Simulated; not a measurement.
# K2HgF2, a composed functional: a self-consistent calculation at fixed positions

Program: an electronic-structure code (development build), plane waves with its own PAW datasets. The cell is a known structure type with other elements put in, then strained and with its atoms displaced. It was generated, and needn't be a real material.

## Input

Lengths are in Å, energies in eV and positions fractional. Keys for the starting density, mixing and convergence are left out.

```yaml
crystal:
  lattice:
    - [0.006286, 3.860797, 0.076151]
    - [3.952149, 0.006286, 0.066589]
    - [1.861567, 1.798998, -6.720851]
  atoms:
    - { symbol: K, position: [0.332096, 0.314232, 0.346608] }
    - { symbol: K, position: [0.688211, 0.659393, 0.671987] }
    - { symbol: Hg, position: [0.998397, 0.985942, 0.990648] }
    - { symbol: F, position: [0.115906, 0.143877, 0.716553] }
    - { symbol: F, position: [0.847946, 0.873127, 0.263273] }
kpoints:
  mp_grid: { grid: [5, 5, 3], shift: [0.5, 0.0, 0.0] }
magnetization:
  spin_polarized: false
scf:
  occupations: { method: fermi_dirac, width: 0.1431 }
  lower_state_search: "off"
hamiltonian:
  pseudopotentials: { kind: paw }
  xc:
    exchange: { pbe: { weight: 1.0, kappa: 0.972, mu: 0.1923 } }
    correlation: pbe
basis:
  ecutwfc: 420
```

## Result

- Free energy: -18448.4908 eV per cell, -3689.6982 eV per atom (its zero depends on the PAW datasets)
- Energy extrapolated to zero smearing: -18448.4473 eV per cell
- Valence electrons: 52
- k-points at the start of the run: 38
- Spin: not polarised

Electrons near each atom are the smooth valence density's integral over a sphere (radii in Å: K 1.40, Hg 1.40, F 0.96). The spheres may overlap, only waves up to 11 Å⁻¹ are summed, and the values aren't ionic charges.

| Atom | Electrons |
|---|---|
| K 1 | 7.88 |
| K 2 | 7.88 |
| Hg 3 | 19.19 |
| F 4 | 6.82 |
| F 5 | 6.81 |

Long-wave Fourier components of the smooth valence density, as its integral over the cell times exp(-iG·r), in electrons:

| h k l | d, Å | Re | Im |
|---|---|---|---|
| 0 0 1 | 6.785 | 8.21 | 1.40 |
| 0 1 0 | 3.828 | 16.9 | 0.43 |
| 0 1 1 | 3.759 | 16.0 | 2.09 |
| 1 0 0 | 3.751 | 17.2 | 1.36 |
| 1 0 1 | 3.674 | 15.5 | 3.08 |
| 0 0 2 | 3.393 | -2.26 | 0.83 |
| 0 1 -1 | 3.027 | 13.3 | 2.91 |
| 1 0 -1 | 2.994 | 13.2 | -1.17 |
| 0 1 2 | 2.926 | 12.5 | 1.52 |
| 1 0 2 | 2.880 | 12.5 | -2.42 |
| 1 1 1 | 2.763 | 31.1 | 2.74 |
| 1 -1 0 | 2.757 | 31.0 | -0.52 |
| 1 1 0 | 2.607 | 4.35 | 0.90 |
| 1 -1 -1 | 2.558 | 4.41 | -1.20 |

This state isn't known to be the ground state.
